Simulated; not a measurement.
# Bi2CO5, r2SCAN with spin-orbit coupling: a self-consistent calculation at fixed positions

Program: an electronic-structure code (development build), plane waves with its own PAW datasets. The cell is strained, with displaced atoms. It was generated, and needn't be a real material.

## Input

Lengths are in Å, energies in eV and positions fractional. Keys for the starting density, mixing and convergence are left out.

```yaml
crystal:
  lattice:
    - [-0.006325, 3.888519, -0.002912]
    - [3.803534, -0.00633, 0.005408]
    - [1.889038, 1.94625, -6.762972]
  atoms:
    - { symbol: Bi, position: [0.000137, 0.999411, 0.002907] }
    - { symbol: Bi, position: [0.69596, 0.701994, 0.61363] }
    - { symbol: C, position: [0.34041, 0.330103, 0.318359] }
    - { symbol: O, position: [0.605308, 0.118522, 0.793851] }
    - { symbol: O, position: [0.094232, 0.605038, 0.796615] }
    - { symbol: O, position: [0.58923, 0.29718, 0.389151] }
    - { symbol: O, position: [0.017814, 0.328677, 0.377118] }
    - { symbol: O, position: [0.436779, 0.433674, 0.122239] }
kpoints:
  mp_grid: { grid: [5, 5, 3], shift: [0.0, 0.5, 0.0] }
magnetization:
  noncollinear: true
  spin_orbit: true
scf:
  occupations: { method: fermi_dirac, width: 0.0595 }
hamiltonian:
  pseudopotentials: { kind: paw_fr }
  xc: r2scan
basis:
  ecutwfc: 500
```

## Result

- Free energy: -27841.4429 eV per cell, -3480.1804 eV per atom (its zero depends on the PAW datasets)
- Energy extrapolated to zero smearing: -27841.4358 eV per cell
- Valence electrons: 64
- k-points at the start of the run: 38
- Spin: spinor wavefunctions, with every site's spin moment under 0.01 μB

Electrons near each atom are the smooth valence density's integral over a sphere (radii in Å: Bi 1.40, C 1.06, O 0.95). The spheres may overlap, only waves up to 11 Å⁻¹ are summed, and the values aren't ionic charges.

| Atom | Electrons |
|---|---|
| Bi 1 | 12.52 |
| Bi 2 | 12.70 |
| C 3 | 6.55 |
| O 4 | 5.68 |
| O 5 | 5.67 |
| O 6 | 6.21 |
| O 7 | 6.20 |
| O 8 | 5.92 |

Long-wave Fourier components of the smooth valence density, as the integral over the cell of the density times exp(-iG·r), in electrons:

| h k l | d, Å | Re | Im |
|---|---|---|---|
| 0 0 1 | 6.764 | 0.55 | 4.42 |
| 1 0 1 | 3.739 | 0.81 | -7.36 |
| 1 0 0 | 3.736 | 1.28 | 7.35 |
| 0 1 0 | 3.664 | -3.31 | -4.73 |
| 0 1 1 | 3.659 | -3.71 | 4.12 |
| 0 0 2 | 3.382 | 1.69 | 2.52 |
| 1 0 2 | 2.947 | 12.0 | 8.65 |
| 1 0 -1 | 2.943 | 13.5 | -8.89 |
| 0 1 -1 | 2.912 | 21.8 | -4.18 |
| 0 1 2 | 2.903 | 22.3 | 3.24 |
| 1 -1 0 | 2.724 | 9.11 | -0.75 |
| 1 1 1 | 2.715 | 10.4 | 0.05 |
| 1 -1 1 | 2.529 | 3.66 | -6.25 |
| 1 -1 -1 | 2.524 | 2.88 | 6.00 |

This state isn't known to be the ground state.
